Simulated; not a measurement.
# Si2Fe2Er, a composed functional: a self-consistent calculation at fixed positions

Program: an electronic-structure code (development build), plane waves with its own PAW datasets. The cell is a known structure type with other elements put in, then strained and with its atoms displaced. It was generated, and needn't be a real material.

## Input

Lengths are in Å, energies in eV and positions fractional. Keys for the starting density, mixing and convergence are left out.

```yaml
crystal:
  lattice:
    - [-0.001738, 3.840172, 0.00082]
    - [3.844109, -0.001738, -0.000885]
    - [1.922368, 1.918122, -5.129196]
  atoms:
    - { symbol: Si, position: [0.389521, 0.364408, 0.2367] }
    - { symbol: Si, position: [0.635406, 0.60762, 0.758162] }
    - { symbol: Fe, position: [0.732528, 0.244428, 0.50322] }
    - { symbol: Fe, position: [0.25192, 0.761972, 0.510992] }
    - { symbol: Er, position: [0.010792, 0.995615, 0.002714] }
kpoints:
  mp_grid: { grid: [5, 5, 4], shift: [0.0, 0.5, 0.0] }
magnetization:
  spin_polarized: false
scf:
  occupations: { method: fermi_dirac }
  lower_state_search: "off"
hamiltonian:
  pseudopotentials: { kind: paw }
  xc: { exchange: { slater: 0.59, rpbe: 0.41 }, correlation: lyp }
basis:
  ecutwfc: 420
```

## Result

- Free energy: -21993.4496 eV per cell, -4398.6899 eV per atom (its zero depends on the PAW datasets)
- Energy extrapolated to zero smearing: -21993.0947 eV per cell
- Valence electrons: 62
- k-points at the start of the run: 51
- Spin: not polarised

Electrons near each atom are the smooth valence density's integral over a sphere (radii in Å: Si 1.40, Fe 1.40, Er 1.40). The spheres may overlap, only waves up to 11 Å⁻¹ are summed, and the values aren't ionic charges.

| Atom | Electrons |
|---|---|
| Si 1 | 3.79 |
| Si 2 | 3.88 |
| Fe 3 | 16.05 |
| Fe 4 | 16.06 |
| Er 5 | 20.09 |

Long-wave Fourier components of the smooth valence density, as its integral over the cell times exp(-iG·r), in electrons:

| h k l | d, Å | Re | Im |
|---|---|---|---|
| 0 0 1 | 5.129 | -9.33 | 0.96 |
| 0 1 1 | 3.600 | 11.7 | 0.03 |
| 0 1 0 | 3.599 | 15.2 | 0.20 |
| 1 0 0 | 3.597 | 12.2 | -0.98 |
| 1 0 1 | 3.596 | 15.8 | -1.21 |
| 1 -1 0 | 2.718 | -6.44 | -3.08 |
| 1 1 1 | 2.716 | -6.21 | -0.39 |
| 0 0 2 | 2.565 | 32.2 | -2.34 |
| 0 1 2 | 2.555 | 15.9 | -0.21 |
| 0 1 -1 | 2.554 | 13.1 | 0.63 |
| 1 0 -1 | 2.554 | 14.5 | -0.68 |
| 1 0 2 | 2.553 | 11.4 | -1.27 |
| 1 -1 -1 | 2.402 | 31.8 | 1.29 |
| 1 -1 1 | 2.401 | 31.8 | -0.88 |

This state isn't known to be the ground state.
